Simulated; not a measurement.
# Rh2Bi2, a composed functional: a self-consistent calculation at fixed positions

Program: an electronic-structure code (development build), plane waves with its own PAW datasets. The cell matches entry 9008914 of the Crystallography Open Database, at 1.020 times its volume per atom.

## Input

Lengths are in Å, energies in eV and positions fractional. Keys for the starting density, mixing and convergence are left out.

```yaml
crystal:
  lattice:
    - [4.12050123, 0.0, 0.0]
    - [-2.06025062, 3.56846075, 0.0]
    - [0.0, 0.0, 5.69965766]
  atoms:
    - { symbol: Rh, position: [0.0, 0.0, 0.0] }
    - { symbol: Rh, position: [0.0, 0.0, 0.5] }
    - { symbol: Bi, position: [0.33333, 0.66667, 0.25] }
    - { symbol: Bi, position: [0.66666, 0.33333, 0.75] }
kpoints:
  mp_grid: { grid: [5, 5, 3], shift: [0.0, 0.0, 0.0] }
magnetization:
  spin_polarized: false
scf:
  occupations: { method: gaussian, width: 0.0769 }
  lower_state_search: "off"
hamiltonian:
  pseudopotentials: { kind: paw }
  xc: { exchange: slater, correlation: pbe }
basis:
  ecutwfc: 420
```

## Result

- Free energy: -36433.1570 eV per cell, -9108.2892 eV per atom (its zero depends on the PAW datasets)
- Energy extrapolated to zero smearing: -36433.1539 eV per cell
- Valence electrons: 64
- k-points at the start of the run: 10
- Spin: not polarised

Electrons near each atom are the smooth valence density's integral over a sphere (radii in Å: Rh 1.40, Bi 1.40). The spheres may overlap, only waves up to 11 Å⁻¹ are summed, and the values aren't ionic charges.

| Atom | Electrons |
|---|---|
| Rh 1 | 16.32 |
| Rh 2 | 16.32 |
| Bi 3 | 12.92 |
| Bi 4 | 12.92 |

Long-wave Fourier components of the smooth valence density, as its integral over the cell times exp(-iG·r), in electrons:

| h k l | d, Å | Re | Im |
|---|---|---|---|
| 1 0 0 | 3.568 | 15.0 | 0.00 |
| 1 -1 0 | 3.568 | 15.0 | 0.00 |
| 0 1 0 | 3.568 | 15.0 | 0.00 |
| 0 1 1 | 3.025 | 13.7 | 0.00 |
| 0 1 -1 | 3.025 | -13.7 | 0.00 |
| 1 0 1 | 3.025 | -13.7 | 0.00 |
| 1 0 -1 | 3.025 | 13.7 | 0.00 |
| 1 -1 1 | 3.025 | 13.7 | 0.00 |
| 1 -1 -1 | 3.025 | -13.7 | 0.00 |
| 0 0 2 | 2.850 | 5.63 | 0.00 |
| 0 1 2 | 2.227 | 20.8 | 0.00 |
| 0 1 -2 | 2.227 | 20.8 | 0.00 |
| 1 0 2 | 2.227 | 20.8 | 0.00 |
| 1 0 -2 | 2.227 | 20.8 | 0.00 |

This state isn't known to be the ground state.
